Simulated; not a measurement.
# Ba3In2Br2O5, r2SCAN: a self-consistent calculation at fixed positions

Program: an electronic-structure code (development build), plane waves with its own PAW datasets. The cell is a slab in vacuum. It was generated, and needn't be a real material.

## Input

Lengths are in Å, energies in eV and positions fractional. Keys for the starting density, mixing and convergence are left out.

```yaml
crystal:
  lattice:
    - [13.029081, 0.0, 0.0]
    - [0.838124, 4.304663, 0.0]
    - [0.0, 0.0, 14.786245]
  atoms:
    - { symbol: Ba, position: [0.994402, 0.508295, 0.065562] }
    - { symbol: Ba, position: [0.307712, 0.343742, 0.013263] }
    - { symbol: Ba, position: [0.710632, 0.671972, 0.118589] }
    - { symbol: In, position: [0.88159, 0.065415, 0.24294] }
    - { symbol: In, position: [0.181443, 0.908762, 0.192098] }
    - { symbol: Br, position: [0.607408, 0.188192, 0.270884] }
    - { symbol: Br, position: [0.423009, 0.732688, 0.145734] }
    - { symbol: O, position: [0.844631, 0.523719, 0.241407] }
    - { symbol: O, position: [0.841441, 0.004108, 0.086586] }
    - { symbol: O, position: [0.211141, 0.381314, 0.176572] }
    - { symbol: O, position: [0.174897, 0.928062, 0.043793] }
    - { symbol: O, position: [0.036611, 0.957335, 0.200694] }
kpoints:
  mp_grid: { grid: [2, 4, 1], shift: [0.0, 0.0, 0.0] }
magnetization:
  spin_polarized: false
scf:
  occupations: { method: gaussian, width: 0.1482 }
  lower_state_search: "off"
hamiltonian:
  pseudopotentials: { kind: paw }
  xc: r2scan
basis:
  ecutwfc: 500
```

## Result

- Free energy: -37553.0977 eV per cell, -3129.4248 eV per atom (its zero depends on the PAW datasets)
- Energy extrapolated to zero smearing: -37553.0977 eV per cell
- Valence electrons: 100
- k-points at the start of the run: 6
- Spin: not polarised

Electrons near each atom are the smooth valence density's integral over a sphere (radii in Å: Ba 1.40, In 1.40, Br 1.40, O 0.95). The spheres may overlap, only waves up to 11 Å⁻¹ are summed, and the values aren't ionic charges.

| Atom | Electrons |
|---|---|
| Ba 1 | 7.30 |
| Ba 2 | 7.33 |
| Ba 3 | 7.38 |
| In 4 | 11.43 |
| In 5 | 11.66 |
| Br 6 | 6.04 |
| Br 7 | 6.08 |
| O 8 | 5.62 |
| O 9 | 5.58 |
| O 10 | 5.56 |
| O 11 | 5.56 |
| O 12 | 5.75 |

Long-wave Fourier components of the smooth valence density, as its integral over the cell times exp(-iG·r), in electrons:

| h k l | d, Å | Re | Im |
|---|---|---|---|
| 0 0 1 | 14.786 | 48.8 | -69.7 |
| 1 0 0 | 12.789 | 23.3 | -3.66 |
| 1 0 1 | 9.673 | 15.2 | -29.3 |
| 1 0 -1 | 9.673 | 6.56 | 6.87 |
| 0 0 2 | 7.393 | -20.1 | -45.7 |
| 1 0 2 | 6.401 | -14.9 | -23.8 |
| 1 0 -2 | 6.401 | -1.65 | 0.65 |
| 2 0 0 | 6.394 | -14.4 | 4.16 |
| 2 0 1 | 5.869 | -8.83 | 9.83 |
| 2 0 -1 | 5.869 | -11.8 | -5.43 |
| 0 0 3 | 4.929 | -16.1 | 4.74 |
| 2 0 2 | 4.836 | -3.03 | 9.08 |
| 2 0 -2 | 4.836 | -0.34 | -7.74 |
| 1 0 3 | 4.599 | -10.3 | 8.07 |

This state isn't known to be the ground state.
